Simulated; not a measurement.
# I2Ba2H2, PBE with spin-orbit coupling: a self-consistent calculation at fixed positions

Program: an electronic-structure code (development build), plane waves with its own PAW datasets. The cell matches entry 1534963 of the Crystallography Open Database, at 1.047 times its volume per atom.

## Input

Lengths are in Å, energies in eV and positions fractional. Keys for the starting density, mixing and convergence are left out.

```yaml
crystal:
  lattice:
    - [4.789132, 0.0, 0.0]
    - [0.0, 4.789132, 0.0]
    - [0.0, 0.0, 7.872212]
  atoms:
    - { symbol: I, position: [0.25, 0.25, 0.6578] }
    - { symbol: I, position: [0.75, 0.75, 0.3422] }
    - { symbol: Ba, position: [0.25, 0.25, 0.1767] }
    - { symbol: Ba, position: [0.75, 0.75, 0.8233] }
    - { symbol: H, position: [0.75, 0.25, 0.0] }
    - { symbol: H, position: [0.25, 0.75, 0.0] }
kpoints:
  mp_grid: { grid: [4, 4, 3], shift: [0.5, 0.5, 0.5] }
magnetization:
  noncollinear: true
  spin_orbit: true
scf:
  occupations: { method: fermi_dirac }
hamiltonian:
  pseudopotentials: { kind: paw_fr }
  xc: pbe
basis:
  ecutwfc: 420
```

## Result

- Free energy: -26979.6461 eV per cell, -4496.6077 eV per atom (its zero depends on the PAW datasets)
- Energy extrapolated to zero smearing: -26979.6461 eV per cell
- Valence electrons: 56
- k-points at the start of the run: 6
- Spin: spinor wavefunctions, with every site's spin moment under 0.01 μB

Electrons near each atom are the smooth valence density's integral over a sphere (radii in Å: I 1.40, Ba 1.40, H 0.66). The spheres may overlap, only waves up to 11 Å⁻¹ are summed, and the values aren't ionic charges.

| Atom | Electrons |
|---|---|
| I 1 | 15.13 |
| I 2 | 15.13 |
| Ba 3 | 7.32 |
| Ba 4 | 7.32 |
| H 5 | 0.62 |
| H 6 | 0.62 |

Long-wave Fourier components of the smooth valence density, as its integral over the cell times exp(-iG·r), in electrons:

| h k l | d, Å | Re | Im |
|---|---|---|---|
| 0 0 1 | 7.872 | -7.74 | 0.00 |
| 0 1 1 | 4.091 | 11.7 | 0.00 |
| 0 1 -1 | 4.091 | -11.7 | 0.00 |
| 1 0 1 | 4.091 | 11.7 | 0.00 |
| 1 0 -1 | 4.091 | -11.7 | 0.00 |
| 0 0 2 | 3.936 | -14.1 | 0.00 |
| 1 1 0 | 3.386 | -28.9 | 0.00 |
| 1 -1 0 | 3.386 | 28.9 | 0.00 |
| 1 1 1 | 3.111 | 9.88 | 0.00 |
| 1 1 -1 | 3.111 | 9.88 | 0.00 |
| 1 -1 1 | 3.111 | -9.88 | 0.00 |
| 1 -1 -1 | 3.111 | -9.88 | 0.00 |
| 0 1 2 | 3.041 | -24.4 | 0.00 |
| 0 1 -2 | 3.041 | 24.4 | 0.00 |

This state isn't known to be the ground state.
